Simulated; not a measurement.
# RuN5, a composed functional: a self-consistent calculation at fixed positions

Program: an electronic-structure code (development build), plane waves with its own PAW datasets. The system is an isolated atom, molecule or cluster in a periodic box.

## Input

Lengths are in Å, energies in eV and positions fractional. Keys for the starting density, mixing and convergence are left out.

```yaml
crystal:
  lattice:
    - [15.844898, 0.0, 0.0]
    - [0.0, 15.844898, 0.0]
    - [0.0, 0.0, 15.844898]
  atoms:
    - { symbol: Ru, position: [0.5, 0.5, 0.5], spin: 2 }
    - { symbol: "N", position: [0.62456368, 0.5, 0.5] }
    - { symbol: "N", position: [0.43771816, 0.607875312, 0.5] }
    - { symbol: "N", position: [0.43771816, 0.392124688, 0.5] }
    - { symbol: "N", position: [0.5, 0.5, 0.62456368] }
    - { symbol: "N", position: [0.5, 0.5, 0.37543632] }
kpoints:
  mp_grid: { grid: [1, 1, 1], shift: [0.0, 0.0, 0.0] }
magnetization:
  spin_polarized: true
scf:
  occupations: { method: fermi_dirac, width: 0.0117 }
hamiltonian:
  pseudopotentials: { kind: paw }
  xc: { exchange: r2scan, correlation: pbe }
total_charge: 1
basis:
  ecutwfc: 500
```

## Result

- Free energy: -7786.7839 eV per cell, -1297.7973 eV per atom (its zero depends on the PAW datasets)
- Energy extrapolated to zero smearing: -7786.7839 eV per cell
- Valence electrons: 40
- k-points at the start of the run: 1
- Spin: collinear
- Total spin moment of the cell: about 8.0 μB

Electrons near each atom are the smooth valence density's integral over a sphere (radii in Å: Ru 1.40, N 1.02). The spheres may overlap, only waves up to 11 Å⁻¹ are summed, and the values aren't ionic charges. The spin moments are the program's own, from other spheres that don't overlap.

| Atom | Electrons | Spin moment, μB |
|---|---|---|
| Ru 1 | 15.58 | -1.23 |
| N 2 | 4.27 | 1.46 |
| N 3 | 4.29 | 1.28 |
| N 4 | 4.29 | 1.28 |
| N 5 | 4.25 | 1.69 |
| N 6 | 4.25 | 1.69 |

Long-wave Fourier components of the smooth valence density, as its integral over the cell times exp(-iG·r), in electrons:

| h k l | d, Å | Re | Im |
|---|---|---|---|
| 0 0 1 | 15.845 | -36.5 | 0.00 |
| 0 1 0 | 15.845 | -37.1 | 0.00 |
| 1 0 0 | 15.845 | -37.2 | -0.30 |
| 0 1 1 | 11.204 | 33.8 | 0.00 |
| 0 1 -1 | 11.204 | 33.8 | 0.00 |
| 1 0 1 | 11.204 | 33.8 | 0.29 |
| 1 0 -1 | 11.204 | 33.8 | 0.29 |
| 1 1 0 | 11.204 | 34.6 | -0.52 |
| 1 -1 0 | 11.204 | 34.6 | -0.52 |
| 1 1 1 | 9.148 | -31.3 | 0.51 |
| 1 1 -1 | 9.148 | -31.3 | 0.51 |
| 1 -1 1 | 9.148 | -31.3 | 0.51 |
| 1 -1 -1 | 9.148 | -31.3 | 0.51 |
| 0 0 2 | 7.922 | 28.3 | 0.00 |

This state isn't known to be the ground state.
